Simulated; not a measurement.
# Rb2As2F8, r2SCAN: a self-consistent calculation at fixed positions

Program: an electronic-structure code (development build), plane waves with its own PAW datasets. The cell is a known structure type with other elements put in, then strained and with its atoms displaced. It was generated, and needn't be a real material.

## Input

Lengths are in Å, energies in eV and positions fractional. Keys for the starting density, mixing and convergence are left out.

```yaml
crystal:
  lattice:
    - [5.19562, -0.036006, -0.158258]
    - [-0.036006, 5.357854, -0.006417]
    - [-0.194016, -0.007867, 6.189509]
  atoms:
    - { symbol: Rb, position: [0.983362, 0.482939, 0.51191] }
    - { symbol: Rb, position: [0.494767, 0.000335, 0.512901] }
    - { symbol: As, position: [0.99267, 0.9943, 0.004997] }
    - { symbol: As, position: [0.488052, 0.512851, 0.99869] }
    - { symbol: F, position: [0.237812, 0.749211, 0.005081] }
    - { symbol: F, position: [0.271942, 0.240937, 0.982126] }
    - { symbol: F, position: [0.771248, 0.256046, 0.992262] }
    - { symbol: F, position: [0.724491, 0.772962, 0.992718] }
    - { symbol: F, position: [0.996985, 0.983871, 0.267749] }
    - { symbol: F, position: [0.50515, 0.479907, 0.733964] }
    - { symbol: F, position: [0.99946, 0.03005, 0.749121] }
    - { symbol: F, position: [0.495384, 0.485523, 0.275528] }
kpoints:
  mp_grid: { grid: [4, 4, 3], shift: [0.0, 0.5, 0.0] }
magnetization:
  spin_polarized: false
scf:
  occupations: { method: fermi_dirac }
  lower_state_search: "off"
hamiltonian:
  pseudopotentials: { kind: paw }
  xc: r2scan
total_charge: -1
basis:
  ecutwfc: 500
```

## Result

- Free energy: -22746.7235 eV per cell, -1895.5603 eV per atom (its zero depends on the PAW datasets)
- Energy extrapolated to zero smearing: -22746.6804 eV per cell
- Valence electrons: 105
- k-points at the start of the run: 24
- Spin: not polarised

Electrons near each atom are the smooth valence density's integral over a sphere (radii in Å: Rb 1.40, As 1.40, F 0.96). The spheres may overlap, only waves up to 11 Å⁻¹ are summed, and the values aren't ionic charges.

| Atom | Electrons |
|---|---|
| Rb 1 | 7.52 |
| Rb 2 | 7.52 |
| As 3 | 17.66 |
| As 4 | 16.82 |
| F 5 | 6.91 |
| F 6 | 6.89 |
| F 7 | 6.87 |
| F 8 | 6.92 |
| F 9 | 6.95 |
| F 10 | 6.93 |
| F 11 | 7.00 |
| F 12 | 6.88 |

Long-wave Fourier components of the smooth valence density, as its integral over the cell times exp(-iG·r), in electrons:

| h k l | d, Å | Re | Im |
|---|---|---|---|
| 0 0 1 | 6.181 | 36.0 | 2.02 |
| 0 1 0 | 5.357 | 0.97 | -1.34 |
| 1 0 0 | 5.188 | -0.58 | 0.21 |
| 1 0 -1 | 4.100 | 0.74 | -0.17 |
| 0 1 -1 | 4.054 | -1.10 | 2.37 |
| 0 1 1 | 4.042 | 4.74 | 1.57 |
| 1 0 1 | 3.858 | 0.01 | -1.32 |
| 1 -1 0 | 3.753 | 35.3 | 1.71 |
| 1 1 0 | 3.701 | 35.7 | 0.28 |
| 1 -1 -1 | 3.270 | 28.3 | 3.02 |
| 1 1 -1 | 3.242 | 25.5 | 3.16 |
| 1 -1 1 | 3.149 | 25.6 | 2.42 |
| 1 1 1 | 3.113 | 28.5 | -0.34 |
| 0 0 2 | 3.090 | 29.1 | 1.88 |

This state isn't known to be the ground state.
